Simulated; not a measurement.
# Br2K2O4H8, PBE: a self-consistent calculation at fixed positions

Program: an electronic-structure code (development build), plane waves with its own PAW datasets. The cell is a known structure type with other elements put in, then strained and with its atoms displaced. It was generated, and needn't be a real material.

## Input

Lengths are in Å, energies in eV and positions fractional. Keys for the starting density, mixing and convergence are left out.

```yaml
crystal:
  lattice:
    - [6.009562, 0.136032, 0.068053]
    - [-2.844336, 6.674974, 0.293557]
    - [-1.045941, -2.934854, 6.368552]
  atoms:
    - { symbol: Br, position: [0.135106, 0.885903, 0.225757] }
    - { symbol: Br, position: [0.869018, 0.13011, 0.776513] }
    - { symbol: K, position: [0.819438, 0.633351, 0.479243] }
    - { symbol: K, position: [0.167404, 0.360326, 0.528257] }
    - { symbol: O, position: [0.392284, 0.505746, 0.293034] }
    - { symbol: O, position: [0.603554, 0.486627, 0.719123] }
    - { symbol: O, position: [0.219734, 0.720231, 0.710211] }
    - { symbol: O, position: [0.791489, 0.276403, 0.298189] }
    - { symbol: H, position: [0.37527, 0.848555, 0.728739] }
    - { symbol: H, position: [0.609493, 0.148501, 0.251437] }
    - { symbol: H, position: [0.211377, 0.73981, 0.844283] }
    - { symbol: H, position: [0.774322, 0.241368, 0.146131] }
    - { symbol: H, position: [0.264788, 0.371593, 0.146385] }
    - { symbol: H, position: [0.721607, 0.622186, 0.862059] }
    - { symbol: H, position: [0.354471, 0.64329, 0.287261] }
    - { symbol: H, position: [0.661288, 0.355889, 0.710377] }
kpoints:
  mp_grid: { grid: [4, 3, 3], shift: [0.0, 0.5, 0.0] }
magnetization:
  spin_polarized: false
scf:
  occupations: { method: cold, width: 0.0243 }
  lower_state_search: "off"
hamiltonian:
  pseudopotentials: { kind: paw }
  xc: pbe
basis:
  ecutwfc: 420
```

## Result

- Free energy: -11044.7174 eV per cell, -690.2948 eV per atom (its zero depends on the PAW datasets)
- Energy extrapolated to zero smearing: -11044.7174 eV per cell
- Valence electrons: 64
- k-points at the start of the run: 19
- Spin: not polarised

Electrons near each atom are the smooth valence density's integral over a sphere (radii in Å: Br 1.40, K 1.40, O 0.95, H 0.66). The spheres may overlap, only waves up to 11 Å⁻¹ are summed, and the values aren't ionic charges.

| Atom | Electrons |
|---|---|
| Br 1 | 6.05 |
| Br 2 | 6.05 |
| K 3 | 7.97 |
| K 4 | 8.00 |
| O 5 | 5.77 |
| O 6 | 5.79 |
| O 7 | 6.02 |
| O 8 | 5.90 |
| H 9 | 0.95 |
| H 10 | 0.83 |
| H 11 | 1.15 |
| H 12 | 0.94 |
| H 13 | 0.73 |
| H 14 | 0.77 |
| H 15 | 0.74 |
| H 16 | 0.74 |

Long-wave Fourier components of the smooth valence density, as its integral over the cell times exp(-iG·r), in electrons:

| h k l | d, Å | Re | Im |
|---|---|---|---|
| 0 0 1 | 6.513 | -17.6 | 0.52 |
| 0 1 0 | 6.264 | -16.1 | -0.95 |
| 0 1 -1 | 5.691 | 16.1 | 1.16 |
| 1 -1 0 | 5.390 | 0.15 | 0.53 |
| 1 0 0 | 5.354 | 5.87 | -0.04 |
| 1 0 -1 | 4.870 | -1.51 | -0.03 |
| 1 -1 1 | 4.222 | -5.56 | -0.83 |
| 1 -1 -1 | 4.086 | -1.90 | 0.06 |
| 0 1 1 | 3.857 | 7.71 | -0.49 |
| 1 0 1 | 3.658 | -3.91 | -0.21 |
| 1 1 -1 | 3.641 | 5.68 | 0.28 |
| 0 1 -2 | 3.462 | -3.61 | 0.71 |
| 1 -2 0 | 3.432 | -22.4 | -0.32 |
| 1 1 0 | 3.404 | 14.9 | -0.99 |

This state isn't known to be the ground state.
